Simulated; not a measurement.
# Y4Sb4S4, PBE: a self-consistent calculation at fixed positions

Program: an electronic-structure code (development build), plane waves with its own PAW datasets. The cell is a known structure type with other elements put in, at an estimated volume. It was generated, and needn't be a real material.

## Input

Lengths are in Å, energies in eV and positions fractional. Keys for the starting density, mixing and convergence are left out.

```yaml
crystal:
  lattice:
    - [-5.293655, 0.0, 3.573634]
    - [0.0, -6.290042, 0.0]
    - [5.293655, 0.0, 3.573634]
  atoms:
    - { symbol: "Y", position: [0.275, 0.0, 0.275] }
    - { symbol: "Y", position: [0.725, 0.0, 0.725] }
    - { symbol: "Y", position: [0.725, 0.5, 0.225] }
    - { symbol: "Y", position: [0.275, 0.5, 0.775] }
    - { symbol: Sb, position: [0.853, 0.872, 0.147] }
    - { symbol: Sb, position: [0.147, 0.128, 0.853] }
    - { symbol: Sb, position: [0.147, 0.372, 0.353] }
    - { symbol: Sb, position: [0.853, 0.628, 0.647] }
    - { symbol: S, position: [0.333, 0.868, 0.667] }
    - { symbol: S, position: [0.667, 0.132, 0.333] }
    - { symbol: S, position: [0.667, 0.368, 0.833] }
    - { symbol: S, position: [0.333, 0.632, 0.167] }
kpoints:
  mp_grid: { grid: [3, 3, 3], shift: [0.0, 0.0, 0.0] }
magnetization:
  spin_polarized: false
scf:
  occupations: { method: fermi_dirac }
  lower_state_search: "off"
hamiltonian:
  pseudopotentials: { kind: paw }
  xc: pbe
basis:
  ecutwfc: 420
```

## Result

- Free energy: -44938.8343 eV per cell, -3744.9029 eV per atom (its zero depends on the PAW datasets)
- Energy extrapolated to zero smearing: -44938.7381 eV per cell
- Valence electrons: 128
- k-points at the start of the run: 10
- Spin: not polarised

Electrons near each atom are the smooth valence density's integral over a sphere (radii in Å: Y 1.40, Sb 1.40, S 1.32). The spheres may overlap, only waves up to 11 Å⁻¹ are summed, and the values aren't ionic charges.

| Atom | Electrons |
|---|---|
| Y 1 | 9.55 |
| Y 2 | 9.55 |
| Y 3 | 9.55 |
| Y 4 | 9.55 |
| Sb 5 | 13.50 |
| Sb 6 | 13.50 |
| Sb 7 | 13.50 |
| Sb 8 | 13.50 |
| S 9 | 5.59 |
| S 10 | 5.59 |
| S 11 | 5.59 |
| S 12 | 5.59 |

Long-wave Fourier components of the smooth valence density, as its integral over the cell times exp(-iG·r), in electrons:

| h k l | d, Å | Re | Im |
|---|---|---|---|
| 1 0 0 | 5.924 | 15.8 | 0.00 |
| 0 1 1 | 4.312 | 8.93 | 0.00 |
| 0 1 -1 | 4.312 | 8.93 | 0.00 |
| 1 1 0 | 4.312 | -15.7 | 0.00 |
| 1 -1 0 | 4.312 | 15.7 | 0.00 |
| 1 1 -1 | 4.050 | 15.0 | 0.00 |
| 1 -1 -1 | 4.050 | 15.0 | 0.00 |
| 1 0 -2 | 3.164 | -26.6 | 0.00 |
| 0 2 0 | 3.145 | 19.9 | 0.00 |
| 1 1 1 | 3.107 | 11.8 | 0.00 |
| 1 -1 1 | 3.107 | 11.8 | 0.00 |
| 0 0 2 | 2.962 | -34.6 | 0.00 |
| 2 0 0 | 2.962 | -34.6 | 0.00 |
| 1 1 -2 | 2.827 | -8.65 | 0.00 |

This state isn't known to be the ground state.
